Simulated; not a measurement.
# PLiS4Zn, PBE: a self-consistent calculation at fixed positions

Program: an electronic-structure code (development build), plane waves with its own PAW datasets. The cell matches entry 1531663 of the Crystallography Open Database, at 1.037 times its volume per atom.

## Input

Lengths are in Å, energies in eV and positions fractional. Keys for the starting density, mixing and convergence are left out.

```yaml
crystal:
  lattice:
    - [0.0, 5.807723, 0.0]
    - [5.807723, 0.0, 0.0]
    - [2.903862, 2.903862, -4.511158]
  atoms:
    - { symbol: P, position: [0.75, 0.25, 0.5] }
    - { symbol: Li, position: [0.5, 0.5, 0.0] }
    - { symbol: S, position: [0.412, 0.9223, 0.7304] }
    - { symbol: S, position: [0.0777, 0.1424, 0.2696] }
    - { symbol: S, position: [0.8576, 0.3473, 0.7304] }
    - { symbol: S, position: [0.6527, 0.588, 0.2696] }
    - { symbol: Zn, position: [0.0, 0.0, 0.0] }
kpoints:
  mp_grid: { grid: [4, 4, 4], shift: [0.0, 0.0, 0.5] }
magnetization:
  spin_polarized: false
scf:
  occupations: { method: fermi_dirac }
  lower_state_search: "off"
hamiltonian:
  pseudopotentials: { kind: paw }
  xc: pbe
basis:
  ecutwfc: 420
```

## Result

- Free energy: -7892.3423 eV per cell, -1127.4775 eV per atom (its zero depends on the PAW datasets)
- Energy extrapolated to zero smearing: -7892.3423 eV per cell
- Valence electrons: 44
- k-points at the start of the run: 12
- Spin: not polarised

Electrons near each atom are the smooth valence density's integral over a sphere (radii in Å: P 1.39, Li 1.40, S 1.32, Zn 1.40). The spheres may overlap, only waves up to 11 Å⁻¹ are summed, and the values aren't ionic charges.

| Atom | Electrons |
|---|---|
| P 1 | 5.45 |
| Li 2 | 2.83 |
| S 3 | 5.46 |
| S 4 | 5.46 |
| S 5 | 5.46 |
| S 6 | 5.46 |
| Zn 7 | 11.35 |

Long-wave Fourier components of the smooth valence density, as its integral over the cell times exp(-iG·r), in electrons:

| h k l | d, Å | Re | Im |
|---|---|---|---|
| 0 1 0 | 4.883 | 8.21 | -5.84 |
| 1 0 0 | 4.883 | 8.21 | 5.84 |
| 0 1 1 | 4.883 | 8.21 | 5.84 |
| 1 0 1 | 4.883 | 8.21 | -5.84 |
| 0 0 1 | 4.511 | 7.06 | 0.00 |
| 1 -1 0 | 4.107 | 8.49 | 0.00 |
| 1 1 1 | 4.107 | 8.49 | 0.00 |
| 1 1 0 | 3.037 | 12.0 | -10.2 |
| 1 -1 1 | 3.037 | 12.0 | -10.2 |
| 1 -1 -1 | 3.037 | 12.0 | 10.2 |
| 1 1 2 | 3.037 | 12.0 | 10.2 |
| 0 2 1 | 2.904 | 2.53 | 0.00 |
| 2 0 1 | 2.904 | 2.53 | 0.00 |
| 0 1 2 | 2.671 | 5.87 | -0.07 |

This state isn't known to be the ground state.
